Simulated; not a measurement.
# PbNbO3Ga, PBE: a self-consistent calculation at fixed positions

Program: an electronic-structure code (development build), plane waves with its own PAW datasets. The cell is a crystal's, with a point defect. It was generated, and needn't be a real material.

## Input

Lengths are in Å, energies in eV and positions fractional. Keys for the starting density, mixing and convergence are left out.

```yaml
crystal:
  lattice:
    - [4.081417, -0.029492, -0.002844]
    - [-0.029492, 4.166441, 0.031524]
    - [-0.003477, 0.038541, 5.106368]
  atoms:
    - { symbol: Pb, position: [0.981768, 0.992835, 0.997681] }
    - { symbol: Nb, position: [0.51298, 0.521908, 0.564484] }
    - { symbol: O, position: [0.511101, 0.503674, 0.203413] }
    - { symbol: O, position: [0.503376, 0.984086, 0.690227] }
    - { symbol: O, position: [0.014082, 0.506549, 0.685863] }
    - { symbol: Ga, position: [0.077395, 0.516639, 0.22172] }
kpoints:
  mp_grid: { grid: [5, 4, 4], shift: [0.5, 0.5, 0.5] }
magnetization:
  spin_polarized: false
scf:
  occupations: { method: fermi_dirac, width: 0.0319 }
  lower_state_search: "off"
hamiltonian:
  pseudopotentials: { kind: paw }
  xc: pbe
basis:
  ecutwfc: 420
```

## Result

- Free energy: -21940.6353 eV per cell, -3656.7725 eV per atom (its zero depends on the PAW datasets)
- Energy extrapolated to zero smearing: -21940.6295 eV per cell
- Valence electrons: 58
- k-points at the start of the run: 40
- Spin: not polarised

Electrons near each atom are the smooth valence density's integral over a sphere (radii in Å: Pb 1.40, Nb 1.40, O 0.95, Ga 1.40). The spheres may overlap, only waves up to 11 Å⁻¹ are summed, and the values aren't ionic charges.

| Atom | Electrons |
|---|---|
| Pb 1 | 12.19 |
| Nb 2 | 11.78 |
| O 3 | 5.83 |
| O 4 | 5.61 |
| O 5 | 5.63 |
| Ga 6 | 13.13 |

Long-wave Fourier components of the smooth valence density, as its integral over the cell times exp(-iG·r), in electrons:

| h k l | d, Å | Re | Im |
|---|---|---|---|
| 0 0 1 | 5.106 | 1.09 | -2.08 |
| 0 1 0 | 4.166 | -14.6 | 3.63 |
| 1 0 0 | 4.081 | 5.21 | -3.06 |
| 0 1 1 | 3.252 | 11.8 | 10.5 |
| 0 1 -1 | 3.204 | 11.5 | -11.7 |
| 1 0 -1 | 3.190 | 18.5 | 6.41 |
| 1 0 1 | 3.186 | 10.6 | -6.68 |
| 1 -1 0 | 2.936 | 1.05 | 4.73 |
| 1 1 0 | 2.895 | 1.64 | 4.48 |
| 1 -1 -1 | 2.558 | 1.77 | 1.70 |
| 0 0 2 | 2.553 | -6.57 | -14.6 |
| 1 -1 1 | 2.533 | 5.81 | -0.98 |
| 1 1 1 | 2.529 | 8.38 | 0.51 |
| 1 1 -1 | 2.508 | -0.49 | 4.78 |

This state isn't known to be the ground state.
